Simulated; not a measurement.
# Sr3Be2O8, a composed functional: a self-consistent calculation at fixed positions

Program: an electronic-structure code (development build), plane waves with its own PAW datasets. The cell is a known structure type with other elements put in, at an estimated volume, with no exact symmetry. It was generated, and needn't be a real material.

## Input

Lengths are in Å, energies in eV and positions fractional. Keys for the starting density, mixing and convergence are left out.

```yaml
crystal:
  lattice:
    - [2.76292066, 4.74921674, -0.07902369]
    - [-2.71077718, 4.71911267, -0.04046549]
    - [-0.06410682, -3.23971198, 6.67810002]
  atoms:
    - { symbol: Sr, position: [0.016281, 0.986478, 0.017953] }
    - { symbol: Sr, position: [0.209068, 0.233493, 0.604382] }
    - { symbol: Sr, position: [0.800161, 0.806886, 0.38585] }
    - { symbol: Be, position: [0.376447, 0.393428, 0.204473] }
    - { symbol: Be, position: [0.596816, 0.589076, 0.785535] }
    - { symbol: O, position: [0.310849, 0.335819, 0.977831] }
    - { symbol: O, position: [0.691548, 0.663121, 0.012398] }
    - { symbol: O, position: [0.758086, 0.199661, 0.668346] }
    - { symbol: O, position: [0.736702, 0.733095, 0.700761] }
    - { symbol: O, position: [0.243037, 0.74014, 0.693864] }
    - { symbol: O, position: [0.267638, 0.762348, 0.326848] }
    - { symbol: O, position: [0.7872, 0.248249, 0.317081] }
    - { symbol: O, position: [0.244521, 0.3204, 0.339175] }
kpoints:
  mp_grid: { grid: [4, 4, 3], shift: [0.0, 0.0, 0.0] }
magnetization:
  spin_polarized: false
scf:
  occupations: { method: fermi_dirac }
  lower_state_search: "off"
hamiltonian:
  pseudopotentials: { kind: paw }
  xc: { exchange: { slater: 0.63, rpw86: 0.37 }, correlation: pbe }
basis:
  ecutwfc: 420
```

## Result

- Free energy: -15037.1085 eV per cell, -1156.7007 eV per atom (its zero depends on the PAW datasets)
- Energy extrapolated to zero smearing: -15036.7819 eV per cell
- Valence electrons: 82
- k-points at the start of the run: 26
- Spin: not polarised

Electrons near each atom are the smooth valence density's integral over a sphere (radii in Å: Sr 1.40, Be 1.31, O 0.95). The spheres may overlap, only waves up to 11 Å⁻¹ are summed, and the values aren't ionic charges.

| Atom | Electrons |
|---|---|
| Sr 1 | 8.00 |
| Sr 2 | 8.17 |
| Sr 3 | 8.14 |
| Be 4 | 3.90 |
| Be 5 | 4.22 |
| O 6 | 5.51 |
| O 7 | 5.50 |
| O 8 | 5.41 |
| O 9 | 5.42 |
| O 10 | 5.45 |
| O 11 | 5.44 |
| O 12 | 5.42 |
| O 13 | 5.51 |

Long-wave Fourier components of the smooth valence density, as its integral over the cell times exp(-iG·r), in electrons:

| h k l | d, Å | Re | Im |
|---|---|---|---|
| 0 0 1 | 6.636 | -7.01 | -0.25 |
| 1 1 -1 | 4.631 | 0.37 | -0.24 |
| 1 0 0 | 4.604 | 5.95 | -1.07 |
| 0 1 0 | 4.589 | 1.47 | 0.77 |
| 1 0 -1 | 4.336 | 0.24 | 2.47 |
| 0 1 -1 | 4.263 | 0.60 | 2.29 |
| 1 1 0 | 4.233 | -0.09 | 2.61 |
| 1 1 -2 | 3.474 | -3.22 | 1.63 |
| 0 1 1 | 3.422 | -3.49 | 2.27 |
| 1 0 1 | 3.398 | -2.80 | -1.29 |
| 0 0 2 | 3.318 | -2.48 | 1.33 |
| 1 0 -2 | 3.092 | 1.84 | -1.26 |
| 0 1 -2 | 3.043 | 3.97 | -0.50 |
| 1 1 1 | 3.010 | 3.91 | -3.00 |

This state isn't known to be the ground state.
